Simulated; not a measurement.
# Ru6C2, PBEsol with spin-orbit coupling: a self-consistent calculation at fixed positions

Program: an electronic-structure code (development build), plane waves with its own PAW datasets. The cell is a known structure type with other elements put in, at an estimated volume. It was generated, and needn't be a real material.

## Input

Lengths are in Å, energies in eV and positions fractional. Keys for the starting density, mixing and convergence are left out.

```yaml
crystal:
  lattice:
    - [4.92734052, 0.0, 0.0]
    - [-2.46367026, 4.2672086, 0.0]
    - [-2.46367026, 1.42240287, 4.66075778]
  atoms:
    - { symbol: Ru, position: [0.5833, 0.75, 0.75], spin: 2, spin_axis: [-0.45119, 0.2605, 0.85356] }
    - { symbol: Ru, position: [0.25, 0.0833, 0.75], spin: 2, spin_axis: [-0.45119, 0.2605, 0.85356] }
    - { symbol: Ru, position: [0.9167, 0.4167, 0.75], spin: 2, spin_axis: [-0.45119, 0.2605, 0.85356] }
    - { symbol: Ru, position: [0.4167, 0.25, 0.25], spin: 2, spin_axis: [-0.45119, 0.2605, 0.85356] }
    - { symbol: Ru, position: [0.75, 0.9167, 0.25], spin: 2, spin_axis: [-0.45119, 0.2605, 0.85356] }
    - { symbol: Ru, position: [0.0833, 0.5833, 0.25], spin: 2, spin_axis: [-0.45119, 0.2605, 0.85356] }
    - { symbol: C, position: [0.0, 0.0, 0.0] }
    - { symbol: C, position: [0.5, 0.5, 0.5] }
kpoints:
  mp_grid: { grid: [5, 5, 4], shift: [0.0, 0.0, 0.5] }
magnetization:
  noncollinear: true
  spin_orbit: true
scf:
  occupations: { method: gaussian, width: 0.2273 }
hamiltonian:
  pseudopotentials: { kind: paw_fr }
  xc: pbesol
basis:
  ecutwfc: 420
```

## Result

- Free energy: -35399.1971 eV per cell, -4424.8996 eV per atom (its zero depends on the PAW datasets)
- Energy extrapolated to zero smearing: -35399.0857 eV per cell
- Valence electrons: 104
- k-points at the start of the run: 50
- Spin: spinor wavefunctions, with every site's spin moment under 0.01 μB

Electrons near each atom are the smooth valence density's integral over a sphere (radii in Å: Ru 1.40, C 1.06). The spheres may overlap, only waves up to 11 Å⁻¹ are summed, and the values aren't ionic charges.

| Atom | Electrons |
|---|---|
| Ru 1 | 15.46 |
| Ru 2 | 15.46 |
| Ru 3 | 15.46 |
| Ru 4 | 15.46 |
| Ru 5 | 15.46 |
| Ru 6 | 15.46 |
| C 7 | 4.37 |
| C 8 | 4.37 |

Long-wave Fourier components of the smooth valence density, as its integral over the cell times exp(-iG·r), in electrons:

| h k l | d, Å | Re | Im |
|---|---|---|---|
| 0 1 1 | 3.642 | 5.40 | 0.00 |
| 1 -1 0 | 3.642 | 5.41 | 0.00 |
| 1 0 -1 | 3.642 | 5.40 | 0.00 |
| 0 1 -1 | 2.704 | 4.00 | 0.00 |
| 1 0 1 | 2.704 | 4.00 | 0.00 |
| 1 -1 -2 | 2.704 | 4.00 | 0.00 |
| 1 1 0 | 2.464 | -19.7 | 0.00 |
| 1 -2 -1 | 2.464 | -19.7 | 0.00 |
| 2 -1 -1 | 2.464 | -19.7 | 0.00 |
| 0 0 2 | 2.330 | -40.0 | 0.00 |
| 1 1 1 | 2.178 | 34.1 | 0.00 |
| 1 -2 -2 | 2.178 | -34.1 | 0.00 |
| 1 1 -1 | 2.178 | -34.1 | 0.00 |
| 1 -2 0 | 2.178 | 34.1 | 0.00 |

This state isn't known to be the ground state.
